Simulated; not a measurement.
# Si2Os2Nd, PBE: a self-consistent calculation at fixed positions

Program: an electronic-structure code (development build), plane waves with its own PAW datasets. The cell matches entry 1538246 of the Crystallography Open Database, at 1.040 times its volume per atom.

## Input

Lengths are in Å, energies in eV and positions fractional. Keys for the starting density, mixing and convergence are left out.

```yaml
crystal:
  lattice:
    - [-2.10914825, 2.10914825, 5.00420561]
    - [2.10914825, -2.10914825, 5.00420561]
    - [2.10914825, 2.10914825, -5.00420561]
  atoms:
    - { symbol: Si, position: [0.375, 0.375, 0.0] }
    - { symbol: Si, position: [0.625, 0.625, 0.0] }
    - { symbol: Os, position: [0.75, 0.25, 0.5] }
    - { symbol: Os, position: [0.25, 0.75, 0.5] }
    - { symbol: Nd, position: [0.0, 0.0, 0.0] }
kpoints:
  mp_grid: { grid: [5, 5, 6], shift: [0.5, 0.5, 0.0] }
magnetization:
  spin_polarized: true
scf:
  occupations: { method: fermi_dirac }
hamiltonian:
  pseudopotentials: { kind: paw }
  xc: pbe
basis:
  ecutwfc: 420
```

## Result

- Free energy: -31374.9608 eV per cell, -6274.9922 eV per atom (its zero depends on the PAW datasets)
- Energy extrapolated to zero smearing: -31374.8513 eV per cell
- Valence electrons: 54
- k-points at the start of the run: 76 (the crystal's symmetry wasn't imposed)
- Spin: collinear
- Total spin moment of the cell: about 3.3 μB

Electrons near each atom are the smooth valence density's integral over a sphere (radii in Å: Si 1.40, Os 1.40, Nd 1.40). The spheres may overlap, only waves up to 11 Å⁻¹ are summed, and the values aren't ionic charges. The spin moments are the program's own, from other spheres that don't overlap.

| Atom | Electrons | Spin moment, μB |
|---|---|---|
| Si 1 | 3.90 | 0.00 |
| Si 2 | 3.90 | 0.00 |
| Os 3 | 14.98 | -0.06 |
| Os 4 | 14.98 | -0.06 |
| Nd 5 | 11.54 | 3.21 |

Long-wave Fourier components of the smooth valence density, as its integral over the cell times exp(-iG·r), in electrons:

| h k l | d, Å | Re | Im |
|---|---|---|---|
| 1 1 -1 | 5.004 | -15.6 | 0.00 |
| 0 1 0 | 3.887 | 5.96 | 0.00 |
| 0 1 -1 | 3.887 | 5.96 | 0.00 |
| 1 0 0 | 3.887 | 5.96 | 0.00 |
| 1 0 -1 | 3.887 | 5.96 | 0.00 |
| 0 0 1 | 2.983 | -9.45 | 0.00 |
| 1 -1 0 | 2.983 | -9.45 | 0.00 |
| 1 2 -2 | 2.617 | 6.38 | 0.00 |
| 1 2 -1 | 2.617 | 6.38 | 0.00 |
| 2 1 -2 | 2.617 | 6.38 | 0.00 |
| 2 1 -1 | 2.617 | 6.38 | 0.00 |
| 0 2 -1 | 2.562 | 20.3 | 0.00 |
| 1 1 0 | 2.562 | 20.3 | 0.00 |
| 1 1 -2 | 2.562 | 20.3 | 0.00 |

This state isn't known to be the ground state. An open f shell has many self-consistent states, and a run often ends in a higher one.
